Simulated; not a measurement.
# Li3CaHg4, r2SCAN: a self-consistent calculation at fixed positions

Program: an electronic-structure code (development build), plane waves with its own PAW datasets. The cell is a crystal's, with a point defect. It was generated, and needn't be a real material.

## Input

Lengths are in Å, energies in eV and positions fractional. Keys for the starting density, mixing and convergence are left out.

```yaml
crystal:
  lattice:
    - [3.42872, 3.405656, -3.598218]
    - [-3.511392, 3.464643, 3.574532]
    - [3.333146, -0.053179, 3.449466]
  atoms:
    - { symbol: Li, position: [0.243356, 0.252574, 0.514285] }
    - { symbol: Ca, position: [0.745659, 0.732797, 0.491065] }
    - { symbol: Li, position: [0.517577, 0.994647, 0.992859] }
    - { symbol: Li, position: [0.020606, 0.497082, 0.006112] }
    - { symbol: Hg, position: [0.000673, 0.003769, 0.994082] }
    - { symbol: Hg, position: [0.498124, 0.495981, 0.992013] }
    - { symbol: Hg, position: [0.740257, 0.252064, 0.494695] }
    - { symbol: Hg, position: [0.249331, 0.754886, 0.50208] }
kpoints:
  mp_grid: { grid: [3, 3, 4], shift: [0.0, 0.0, 0.0] }
magnetization:
  spin_polarized: false
scf:
  occupations: { method: fermi_dirac }
  lower_state_search: "off"
hamiltonian:
  pseudopotentials: { kind: paw }
  xc: r2scan
basis:
  ecutwfc: 500
```

## Result

- Free energy: -57751.2338 eV per cell, -7218.9042 eV per atom (its zero depends on the PAW datasets)
- Energy extrapolated to zero smearing: -57751.1700 eV per cell
- Valence electrons: 99
- k-points at the start of the run: 19
- Spin: not polarised

Electrons near each atom are the smooth valence density's integral over a sphere (radii in Å: Li 1.40, Ca 1.40, Hg 1.40). The spheres may overlap, only waves up to 11 Å⁻¹ are summed, and the values aren't ionic charges.

| Atom | Electrons |
|---|---|
| Li 1 | 2.61 |
| Ca 2 | 8.57 |
| Li 3 | 2.59 |
| Li 4 | 2.58 |
| Hg 5 | 18.62 |
| Hg 6 | 18.64 |
| Hg 7 | 18.62 |
| Hg 8 | 18.62 |

Long-wave Fourier components of the smooth valence density, as its integral over the cell times exp(-iG·r), in electrons:

| h k l | d, Å | Re | Im |
|---|---|---|---|
| 0 1 0 | 5.691 | -0.62 | 4.79 |
| 1 0 0 | 5.624 | -1.11 | 5.27 |
| 1 -1 0 | 4.987 | 5.41 | -1.51 |
| 0 0 1 | 4.793 | -5.22 | 0.90 |
| 1 0 -1 | 3.717 | -0.29 | -4.37 |
| 0 1 1 | 3.667 | 0.40 | -4.99 |
| 0 1 -1 | 3.664 | 0.59 | -5.07 |
| 1 0 1 | 3.583 | 2.10 | -4.86 |
| 1 -1 -1 | 3.516 | 44.1 | 1.28 |
| 1 1 0 | 3.434 | 43.4 | -0.09 |
| 1 -1 1 | 3.399 | 43.0 | 3.87 |
| 1 -2 0 | 3.007 | -0.90 | -2.64 |
| 2 -1 0 | 2.978 | 1.69 | 4.13 |
| 0 2 0 | 2.845 | -3.46 | 0.17 |

This state isn't known to be the ground state.
